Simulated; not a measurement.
# Pt4La4Ge4, r2SCAN +U: a self-consistent calculation at fixed positions

Program: an electronic-structure code (development build), plane waves with its own PAW datasets. The cell is a known structure type with other elements put in, at an estimated volume. It was generated, and needn't be a real material.

## Input

Lengths are in Å, energies in eV and positions fractional. Keys for the starting density, mixing and convergence are left out.

```yaml
crystal:
  lattice:
    - [7.325678, 0.0, 0.0]
    - [0.0, 4.516406, 0.0]
    - [0.0, 0.0, 7.800722]
  atoms:
    - { symbol: Pt, position: [0.7073, 0.25, 0.5897] }
    - { symbol: Pt, position: [0.7927, 0.75, 0.0897] }
    - { symbol: Pt, position: [0.2073, 0.25, 0.9103] }
    - { symbol: Pt, position: [0.2927, 0.75, 0.4103] }
    - { symbol: La, position: [0.4948, 0.25, 0.1921] }
    - { symbol: La, position: [0.0052, 0.75, 0.6921] }
    - { symbol: La, position: [0.9948, 0.25, 0.3079] }
    - { symbol: La, position: [0.5052, 0.75, 0.8079] }
    - { symbol: Ge, position: [0.8219, 0.25, 0.9212] }
    - { symbol: Ge, position: [0.6781, 0.75, 0.4212] }
    - { symbol: Ge, position: [0.3219, 0.25, 0.5788] }
    - { symbol: Ge, position: [0.1781, 0.75, 0.0788] }
kpoints:
  mp_grid: { grid: [3, 4, 3], shift: [0.5, 0.0, 0.5] }
magnetization:
  spin_polarized: false
scf:
  occupations: { method: cold, width: 0.2845 }
  lower_state_search: "off"
hamiltonian:
  pseudopotentials: { kind: paw }
  xc: r2scan
  hubbard:
    projectors: all-electron-ortho-atomic
    sites: [{ species: La, l: f, u_eff: 7.74 }]
basis:
  ecutwfc: 500
```

## Result

- Free energy: -92429.0189 eV per cell, -7702.4182 eV per atom (its zero depends on the PAW datasets)
- Energy extrapolated to zero smearing: -92429.0209 eV per cell
- Valence electrons: 172
- k-points at the start of the run: 12
- Spin: not polarised

Electrons near each atom are the smooth valence density's integral over a sphere (radii in Å: Pt 1.40, La 1.40, Ge 1.40). The spheres may overlap, only waves up to 11 Å⁻¹ are summed, and the values aren't ionic charges.

| Atom | Electrons |
|---|---|
| Pt 1 | 17.09 |
| Pt 2 | 17.09 |
| Pt 3 | 17.09 |
| Pt 4 | 17.09 |
| La 5 | 8.22 |
| La 6 | 8.22 |
| La 7 | 8.22 |
| La 8 | 8.22 |
| Ge 9 | 13.06 |
| Ge 10 | 13.06 |
| Ge 11 | 13.06 |
| Ge 12 | 13.06 |

Eigenvalues of the Hubbard occupation matrices (for one spin):

- La 5 4f: 0.00 0.00 0.01 0.01 0.01 0.01 0.01
- La 6 4f: 0.00 0.00 0.01 0.01 0.01 0.01 0.01
- La 7 4f: 0.00 0.00 0.01 0.01 0.01 0.01 0.01
- La 8 4f: 0.00 0.00 0.01 0.01 0.01 0.01 0.01

Long-wave Fourier components of the smooth valence density, as the integral over the cell of the density times exp(-iG·r), in electrons:

| h k l | d, Å | Re | Im |
|---|---|---|---|
| 1 0 1 | 5.340 | 21.6 | 0.00 |
| 1 0 -1 | 5.340 | 21.6 | 0.00 |
| 0 1 1 | 3.909 | 28.0 | 0.00 |
| 0 1 -1 | 3.909 | -28.0 | 0.00 |
| 0 0 2 | 3.900 | 29.8 | 0.00 |
| 2 0 0 | 3.663 | -49.4 | 0.00 |
| 1 1 1 | 3.448 | -7.17 | 0.00 |
| 1 1 -1 | 3.448 | -7.17 | 0.00 |
| 1 -1 1 | 3.448 | 7.17 | 0.00 |
| 1 -1 -1 | 3.448 | 7.17 | 0.00 |
| 1 0 2 | 3.443 | 10.9 | 0.00 |
| 1 0 -2 | 3.443 | -10.9 | 0.00 |
| 2 0 1 | 3.316 | -1.25 | 0.00 |
| 2 0 -1 | 3.316 | 1.25 | 0.00 |

This state isn't known to be the ground state.
